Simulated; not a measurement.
# Co3S2Sn2, r2SCAN: a self-consistent calculation at fixed positions

Program: an electronic-structure code (development build), plane waves with its own PAW datasets. The cell is strained, with displaced atoms. It was generated, and needn't be a real material.

## Input

Lengths are in Å, energies in eV and positions fractional. Keys for the starting density, mixing and convergence are left out.

```yaml
crystal:
  lattice:
    - [2.643305, 4.88556, 0.068735]
    - [-2.819474, 4.987272, -0.098364]
    - [0.195206, -3.304913, 4.403207]
  atoms:
    - { symbol: Co, position: [0.034719, 0.949551, 0.476778] }
    - { symbol: Co, position: [0.469599, 0.021412, 0.487871] }
    - { symbol: Co, position: [0.984207, 0.48973, 0.480587] }
    - { symbol: S, position: [0.269665, 0.268528, 0.85469] }
    - { symbol: S, position: [0.681549, 0.734771, 0.148177] }
    - { symbol: Sn, position: [0.515457, 0.518756, 0.544668] }
    - { symbol: Sn, position: [0.00198, 0.006944, 0.991196] }
kpoints:
  mp_grid: { grid: [4, 4, 4], shift: [0.0, 0.5, 0.0] }
magnetization:
  spin_polarized: true
scf:
  occupations: { method: fermi_dirac }
hamiltonian:
  pseudopotentials: { kind: paw }
  xc: r2scan
basis:
  ecutwfc: 500
```

## Result

- Free energy: -29284.5785 eV per cell, -4183.5112 eV per atom (its zero depends on the PAW datasets)
- Energy extrapolated to zero smearing: -29284.5270 eV per cell
- Valence electrons: 91
- k-points at the start of the run: 32
- Spin: collinear
- Total spin moment of the cell: about 3.4 μB

Electrons near each atom are the smooth valence density's integral over a sphere (radii in Å: Co 1.39, S 1.32, Sn 1.40). The spheres may overlap, only waves up to 11 Å⁻¹ are summed, and the values aren't ionic charges. The spin moments are the program's own, from other spheres that don't overlap.

| Atom | Electrons | Spin moment, μB |
|---|---|---|
| Co 1 | 16.85 | 1.10 |
| Co 2 | 17.06 | 1.33 |
| Co 3 | 16.68 | 1.39 |
| S 4 | 5.47 | -0.02 |
| S 5 | 5.61 | 0.00 |
| Sn 6 | 12.23 | -0.03 |
| Sn 7 | 12.23 | -0.02 |

Long-wave Fourier components of the smooth valence density, as its integral over the cell times exp(-iG·r), in electrons:

| h k l | d, Å | Re | Im |
|---|---|---|---|
| 1 1 -1 | 4.627 | 12.5 | -1.18 |
| 1 0 0 | 4.500 | 12.4 | -4.01 |
| 0 1 0 | 4.467 | 13.0 | 2.44 |
| 0 0 1 | 4.387 | -38.2 | -1.60 |
| 0 1 -1 | 4.013 | -0.40 | 0.35 |
| 1 1 0 | 3.939 | -1.24 | -5.32 |
| 1 0 -1 | 3.736 | -0.54 | 6.91 |
| 1 2 -1 | 2.863 | 8.16 | -7.48 |
| 2 1 -1 | 2.772 | 7.67 | 3.02 |
| 1 0 1 | 2.762 | 5.03 | -0.58 |
| 1 1 -2 | 2.743 | 4.99 | 1.60 |
| 1 -1 0 | 2.726 | 6.03 | -9.32 |
| 0 1 1 | 2.653 | 6.15 | -5.19 |
| 1 2 -2 | 2.438 | 13.8 | 1.25 |

This state isn't known to be the ground state.
